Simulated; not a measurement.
# Ru2Ga4, revPBE with spin-orbit coupling: a self-consistent calculation at fixed positions

Program: an electronic-structure code (development build), plane waves with its own PAW datasets. The cell is a known structure type with other elements put in, at an estimated volume. It was generated, and needn't be a real material.

## Input

Lengths are in Å, energies in eV and positions fractional. Keys for the starting density, mixing and convergence are left out.

```yaml
crystal:
  lattice:
    - [5.277529, 0.0, 0.0]
    - [0.0, 5.940385, 0.0]
    - [0.0, 0.0, 2.85227]
  atoms:
    - { symbol: Ru, position: [0.0, 0.0, 0.0] }
    - { symbol: Ru, position: [0.5, 0.5, 0.5] }
    - { symbol: Ga, position: [0.1848, 0.3596, 0.0] }
    - { symbol: Ga, position: [0.8152, 0.6404, 0.0] }
    - { symbol: Ga, position: [0.6848, 0.1404, 0.5] }
    - { symbol: Ga, position: [0.3152, 0.8596, 0.5] }
kpoints:
  mp_grid: { grid: [4, 3, 6], shift: [0.0, 0.5, 0.5] }
magnetization:
  noncollinear: true
  spin_orbit: true
scf:
  occupations: { method: cold, width: 0.0143 }
hamiltonian:
  pseudopotentials: { kind: paw_fr }
  xc: revpbe
basis:
  ecutwfc: 420
```

## Result

- Free energy: -26916.2699 eV per cell, -4486.0450 eV per atom (its zero depends on the PAW datasets)
- Energy extrapolated to zero smearing: -26916.2699 eV per cell
- Valence electrons: 84
- k-points at the start of the run: 18
- Spin: spinor wavefunctions, with every site's spin moment under 0.01 μB

Electrons near each atom are the smooth valence density's integral over a sphere (radii in Å: Ru 1.40, Ga 1.40). The spheres may overlap, only waves up to 11 Å⁻¹ are summed, and the values aren't ionic charges.

| Atom | Electrons |
|---|---|
| Ru 1 | 15.76 |
| Ru 2 | 15.76 |
| Ga 3 | 12.53 |
| Ga 4 | 12.53 |
| Ga 5 | 12.53 |
| Ga 6 | 12.53 |

Long-wave Fourier components of the smooth valence density, as the integral over the cell of the density times exp(-iG·r), in electrons:

| h k l | d, Å | Re | Im |
|---|---|---|---|
| 1 1 0 | 3.945 | 13.4 | 0.00 |
| 1 -1 0 | 3.945 | 13.4 | 0.00 |
| 0 2 0 | 2.970 | 12.3 | 0.00 |
| 2 0 0 | 2.639 | -5.99 | 0.00 |
| 1 2 0 | 2.588 | 29.9 | 0.00 |
| 1 -2 0 | 2.588 | -29.9 | 0.00 |
| 0 1 1 | 2.571 | -4.44 | 0.00 |
| 0 1 -1 | 2.571 | -4.44 | 0.00 |
| 1 0 1 | 2.509 | 29.1 | 0.00 |
| 1 0 -1 | 2.509 | 29.1 | 0.00 |
| 2 1 0 | 2.412 | -17.9 | 0.00 |
| 2 -1 0 | 2.412 | 17.9 | 0.00 |
| 1 1 1 | 2.312 | -21.8 | 0.00 |
| 1 1 -1 | 2.312 | -21.8 | 0.00 |

This state isn't known to be the ground state.
